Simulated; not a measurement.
# S6Ag2Br2Bi4, r2SCAN: a self-consistent calculation at fixed positions

Program: an electronic-structure code (development build), plane waves with its own PAW datasets. The cell is a known structure type with other elements put in, at an estimated volume. It was generated, and needn't be a real material.

## Input

Lengths are in Å, energies in eV and positions fractional. Keys for the starting density, mixing and convergence are left out.

```yaml
crystal:
  lattice:
    - [7.963686, 0.0, 0.0]
    - [0.0, 4.101324, 0.0]
    - [-2.532309, 0.0, 10.813537]
  atoms:
    - { symbol: S, position: [0.04252, 0.25, 0.14656] }
    - { symbol: S, position: [0.95748, 0.75, 0.85344] }
    - { symbol: Ag, position: [0.05921, 0.25, 0.40581] }
    - { symbol: Ag, position: [0.94079, 0.75, 0.59419] }
    - { symbol: S, position: [0.6827, 0.25, 0.58521] }
    - { symbol: S, position: [0.3173, 0.75, 0.41479] }
    - { symbol: S, position: [0.1993, 0.25, 0.66085] }
    - { symbol: S, position: [0.8007, 0.75, 0.33915] }
    - { symbol: Br, position: [0.59583, 0.25, 0.8966] }
    - { symbol: Br, position: [0.40417, 0.75, 0.1034] }
    - { symbol: Bi, position: [0.53801, 0.25, 0.34548] }
    - { symbol: Bi, position: [0.46199, 0.75, 0.65452] }
    - { symbol: Bi, position: [0.18535, 0.25, 0.9271] }
    - { symbol: Bi, position: [0.81465, 0.75, 0.0729] }
kpoints:
  mp_grid: { grid: [3, 5, 2], shift: [0.5, 0.0, 0.5] }
magnetization:
  spin_polarized: false
scf:
  occupations: { method: fermi_dirac }
  lower_state_search: "off"
hamiltonian:
  pseudopotentials: { kind: paw }
  xc: r2scan
basis:
  ecutwfc: 500
```

## Result

- Free energy: -75878.7246 eV per cell, -5419.9089 eV per atom (its zero depends on the PAW datasets)
- Energy extrapolated to zero smearing: -75878.7241 eV per cell
- Valence electrons: 148
- k-points at the start of the run: 9
- Spin: not polarised

Electrons near each atom are the smooth valence density's integral over a sphere (radii in Å: S 1.32, Ag 1.40, Br 1.40, Bi 1.40). The spheres may overlap, only waves up to 11 Å⁻¹ are summed, and the values aren't ionic charges.

| Atom | Electrons |
|---|---|
| S 1 | 5.23 |
| S 2 | 5.23 |
| Ag 3 | 17.85 |
| Ag 4 | 17.85 |
| S 5 | 5.24 |
| S 6 | 5.24 |
| S 7 | 5.21 |
| S 8 | 5.21 |
| Br 9 | 6.10 |
| Br 10 | 6.10 |
| Bi 11 | 12.56 |
| Bi 12 | 12.56 |
| Bi 13 | 12.56 |
| Bi 14 | 12.56 |

Long-wave Fourier components of the smooth valence density, as its integral over the cell times exp(-iG·r), in electrons:

| h k l | d, Å | Re | Im |
|---|---|---|---|
| 0 0 1 | 10.813 | -19.5 | 0.00 |
| 1 0 0 | 7.754 | 16.8 | 0.00 |
| 1 0 -1 | 7.116 | -9.20 | 0.00 |
| 1 0 1 | 5.715 | 1.19 | 0.00 |
| 0 0 2 | 5.407 | 19.1 | 0.00 |
| 1 0 -2 | 5.002 | 3.26 | 0.00 |
| 1 0 2 | 4.025 | 29.0 | 0.00 |
| 2 0 -1 | 3.946 | -22.4 | 0.00 |
| 2 0 0 | 3.877 | 24.0 | 0.00 |
| 0 1 1 | 3.835 | -14.6 | 0.00 |
| 0 1 -1 | 3.835 | 14.6 | 0.00 |
| 1 1 0 | 3.625 | -20.8 | 0.00 |
| 1 -1 0 | 3.625 | 20.8 | 0.00 |
| 0 0 3 | 3.604 | 25.3 | 0.00 |

This state isn't known to be the ground state.
